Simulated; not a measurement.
# S4Na6Au2, LDA: a self-consistent calculation at fixed positions

Program: an electronic-structure code (development build), plane waves with its own PAW datasets. The cell is strained, with displaced atoms. It was generated, and needn't be a real material.

## Input

Lengths are in Å, energies in eV and positions fractional. Keys for the starting density, mixing and convergence are left out.

```yaml
crystal:
  lattice:
    - [3.823336, 2.208114, 5.562389]
    - [-3.825695, 2.203908, 5.565672]
    - [-0.004822, -4.411163, 5.56369]
  atoms:
    - { symbol: S, position: [0.157309, 0.121313, 0.126961] }
    - { symbol: S, position: [0.397291, 0.363325, 0.326546] }
    - { symbol: S, position: [0.793495, 0.86963, 0.831193] }
    - { symbol: S, position: [0.65023, 0.602672, 0.644776] }
    - { symbol: Na, position: [0.994319, 0.464951, 0.251704] }
    - { symbol: Na, position: [0.242644, 0.949898, 0.539696] }
    - { symbol: Na, position: [0.53509, 0.255272, 0.973308] }
    - { symbol: Na, position: [0.045797, 0.466007, 0.729702] }
    - { symbol: Na, position: [0.757661, 0.037423, 0.46005] }
    - { symbol: Na, position: [0.478622, 0.740903, 0.999733] }
    - { symbol: Au, position: [0.973909, 0.997959, 0.04384] }
    - { symbol: Au, position: [0.483589, 0.531611, 0.472991] }
kpoints:
  mp_grid: { grid: [3, 3, 3], shift: [0.0, 0.5, 0.0] }
magnetization:
  spin_polarized: false
scf:
  occupations: { method: fermi_dirac }
  lower_state_search: "off"
hamiltonian:
  pseudopotentials: { kind: paw }
  xc: lda
basis:
  ecutwfc: 420
```

## Result

- Free energy: -38016.3713 eV per cell, -3168.0309 eV per atom (its zero depends on the PAW datasets)
- Energy extrapolated to zero smearing: -38016.3713 eV per cell
- Valence electrons: 116
- k-points at the start of the run: 14
- Spin: not polarised

Electrons near each atom are the smooth valence density's integral over a sphere (radii in Å: S 1.32, Na 1.40, Au 1.40). The spheres may overlap, only waves up to 11 Å⁻¹ are summed, and the values aren't ionic charges.

| Atom | Electrons |
|---|---|
| S 1 | 5.44 |
| S 2 | 5.41 |
| S 3 | 5.20 |
| S 4 | 5.34 |
| Na 5 | 8.29 |
| Na 6 | 8.24 |
| Na 7 | 8.36 |
| Na 8 | 8.27 |
| Na 9 | 8.42 |
| Na 10 | 8.46 |
| Au 11 | 17.88 |
| Au 12 | 18.03 |

Long-wave Fourier components of the smooth valence density, as the integral over the cell of the density times exp(-iG·r), in electrons:

| h k l | d, Å | Re | Im |
|---|---|---|---|
| 1 0 0 | 6.157 | -2.38 | 1.52 |
| 0 1 0 | 6.155 | -0.86 | 0.14 |
| 0 0 1 | 6.151 | -0.53 | -5.76 |
| 1 1 1 | 5.564 | -1.37 | -5.53 |
| 0 1 1 | 5.191 | 14.3 | -5.44 |
| 1 1 0 | 5.185 | 21.6 | -0.56 |
| 1 0 1 | 5.184 | 13.8 | 0.68 |
| 1 -1 0 | 3.825 | 22.5 | 10.4 |
| 1 0 -1 | 3.823 | 19.4 | 5.91 |
| 0 1 -1 | 3.820 | 27.4 | -1.90 |
| 1 2 1 | 3.531 | 24.5 | -4.89 |
| 2 1 1 | 3.530 | 21.7 | 2.31 |
| 1 1 2 | 3.530 | 26.2 | -2.02 |
| 1 -1 -1 | 3.250 | 0.36 | 3.87 |

This state isn't known to be the ground state.
